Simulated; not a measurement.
# H4PtNa2, r2SCAN: a self-consistent calculation at fixed positions

Program: an electronic-structure code (development build), plane waves with its own PAW datasets. The cell matches entry 8104240 of the Crystallography Open Database, at 1.010 times its volume per atom.

## Input

Lengths are in Å, energies in eV and positions fractional. Keys for the starting density, mixing and convergence are left out.

```yaml
crystal:
  lattice:
    - [-2.643552, 2.643552, 3.411035]
    - [2.643552, -2.643552, 3.411035]
    - [2.643552, 2.643552, -3.411035]
  atoms:
    - { symbol: H, position: [0.214, 0.214, 0.428] }
    - { symbol: H, position: [0.214, 0.786, 0.0] }
    - { symbol: H, position: [0.786, 0.786, 0.572] }
    - { symbol: H, position: [0.786, 0.214, 0.0] }
    - { symbol: Pt, position: [0.0, 0.0, 0.0] }
    - { symbol: Na, position: [0.75, 0.25, 0.5] }
    - { symbol: Na, position: [0.25, 0.75, 0.5] }
kpoints:
  mp_grid: { grid: [4, 4, 5], shift: [0.0, 0.0, 0.0] }
magnetization:
  spin_polarized: false
scf:
  occupations: { method: fermi_dirac, width: 0.0493 }
  lower_state_search: "off"
hamiltonian:
  pseudopotentials: { kind: paw }
  xc: r2scan
basis:
  ecutwfc: 500
```

## Result

- Free energy: -15580.8387 eV per cell, -2225.8341 eV per atom (its zero depends on the PAW datasets)
- Energy extrapolated to zero smearing: -15580.8387 eV per cell
- Valence electrons: 40
- k-points at the start of the run: 27
- Spin: not polarised

Electrons near each atom are the smooth valence density's integral over a sphere (radii in Å: H 0.66, Pt 1.40, Na 1.40). The spheres may overlap, only waves up to 11 Å⁻¹ are summed, and the values aren't ionic charges.

| Atom | Electrons |
|---|---|
| H 1 | 0.74 |
| H 2 | 0.74 |
| H 3 | 0.74 |
| H 4 | 0.74 |
| Pt 5 | 17.54 |
| Na 6 | 8.23 |
| Na 7 | 8.23 |

Long-wave Fourier components of the smooth valence density, as the integral over the cell of the density times exp(-iG·r), in electrons:

| h k l | d, Å | Re | Im |
|---|---|---|---|
| 0 1 0 | 4.179 | 14.6 | 0.00 |
| 0 1 -1 | 4.179 | 14.6 | 0.00 |
| 1 0 0 | 4.179 | 14.6 | 0.00 |
| 1 0 -1 | 4.179 | 14.6 | 0.00 |
| 1 -1 0 | 3.739 | -1.35 | 0.00 |
| 0 0 1 | 3.739 | -1.35 | 0.00 |
| 1 1 -1 | 3.411 | 1.27 | 0.00 |
| 1 -1 1 | 2.644 | 19.8 | 0.00 |
| 1 -1 -1 | 2.644 | 19.8 | 0.00 |
| 0 2 -1 | 2.520 | 21.3 | 0.00 |
| 1 1 0 | 2.520 | 21.3 | 0.00 |
| 1 1 -2 | 2.520 | 21.3 | 0.00 |
| 2 0 -1 | 2.520 | 21.3 | 0.00 |
| 2 -1 0 | 2.234 | 7.10 | 0.00 |

This state isn't known to be the ground state.
